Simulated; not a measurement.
# Ga2Mn6C2, PBE: a self-consistent calculation at fixed positions

Program: an electronic-structure code (development build), plane waves with its own PAW datasets. The cell is disordered. It was generated, and needn't be a real material.

## Input

Lengths are in Å, energies in eV and positions fractional. Keys for the starting density, mixing and convergence are left out.

```yaml
crystal:
  lattice:
    - [5.307513, -0.286643, 0.47761]
    - [0.756238, 4.809933, 1.024931]
    - [0.546626, -0.687526, 4.959631]
  atoms:
    - { symbol: Ga, position: [0.088473, 0.631402, 0.988703] }
    - { symbol: Ga, position: [0.64661, 0.092818, 0.268225] }
    - { symbol: Mn, position: [0.238182, 0.947472, 0.607478] }
    - { symbol: Mn, position: [0.708214, 0.541136, 0.391868] }
    - { symbol: Mn, position: [0.402005, 0.237309, 0.912353] }
    - { symbol: Mn, position: [0.652228, 0.770335, 0.919254] }
    - { symbol: Mn, position: [0.26112, 0.42485, 0.38265] }
    - { symbol: Mn, position: [0.87843, 0.304061, 0.798287] }
    - { symbol: C, position: [0.011629, 0.795693, 0.358599] }
    - { symbol: C, position: [0.01662, 0.148304, 0.288877] }
kpoints:
  mp_grid: { grid: [4, 4, 4], shift: [0.0, 0.0, 0.5] }
magnetization:
  spin_polarized: false
scf:
  occupations: { method: fermi_dirac }
  lower_state_search: "off"
hamiltonian:
  pseudopotentials: { kind: paw }
  xc: pbe
basis:
  ecutwfc: 420
```

## Result

- Free energy: -31451.7253 eV per cell, -3145.1725 eV per atom (its zero depends on the PAW datasets)
- Energy extrapolated to zero smearing: -31451.4315 eV per cell
- Valence electrons: 124
- k-points at the start of the run: 32
- Spin: not polarised

Electrons near each atom are the smooth valence density's integral over a sphere (radii in Å: Ga 1.40, Mn 1.40, C 1.06). The spheres may overlap, only waves up to 11 Å⁻¹ are summed, and the values aren't ionic charges.

| Atom | Electrons |
|---|---|
| Ga 1 | 12.60 |
| Ga 2 | 12.56 |
| Mn 3 | 14.62 |
| Mn 4 | 14.62 |
| Mn 5 | 14.55 |
| Mn 6 | 14.41 |
| Mn 7 | 14.80 |
| Mn 8 | 14.51 |
| C 9 | 3.70 |
| C 10 | 3.61 |

Long-wave Fourier components of the smooth valence density, as its integral over the cell times exp(-iG·r), in electrons:

| h k l | d, Å | Re | Im |
|---|---|---|---|
| 1 0 0 | 5.198 | -2.85 | 1.14 |
| 0 1 0 | 4.931 | -8.84 | -8.05 |
| 0 0 1 | 4.921 | 3.50 | 0.77 |
| 1 0 1 | 3.983 | 3.31 | 12.9 |
| 1 1 0 | 3.775 | -13.2 | 1.43 |
| 0 1 1 | 3.603 | 0.89 | 9.77 |
| 1 -1 0 | 3.407 | -3.69 | -8.05 |
| 0 1 -1 | 3.375 | -0.59 | -4.72 |
| 1 1 1 | 3.318 | 6.47 | 16.1 |
| 1 0 -1 | 3.269 | -7.40 | 2.74 |
| 1 -1 1 | 2.917 | 0.55 | 1.58 |
| 1 1 -1 | 2.751 | -34.3 | 14.2 |
| 1 -1 -1 | 2.699 | -11.7 | 10.3 |
| 2 0 0 | 2.599 | -21.2 | -11.6 |

This state isn't known to be the ground state.
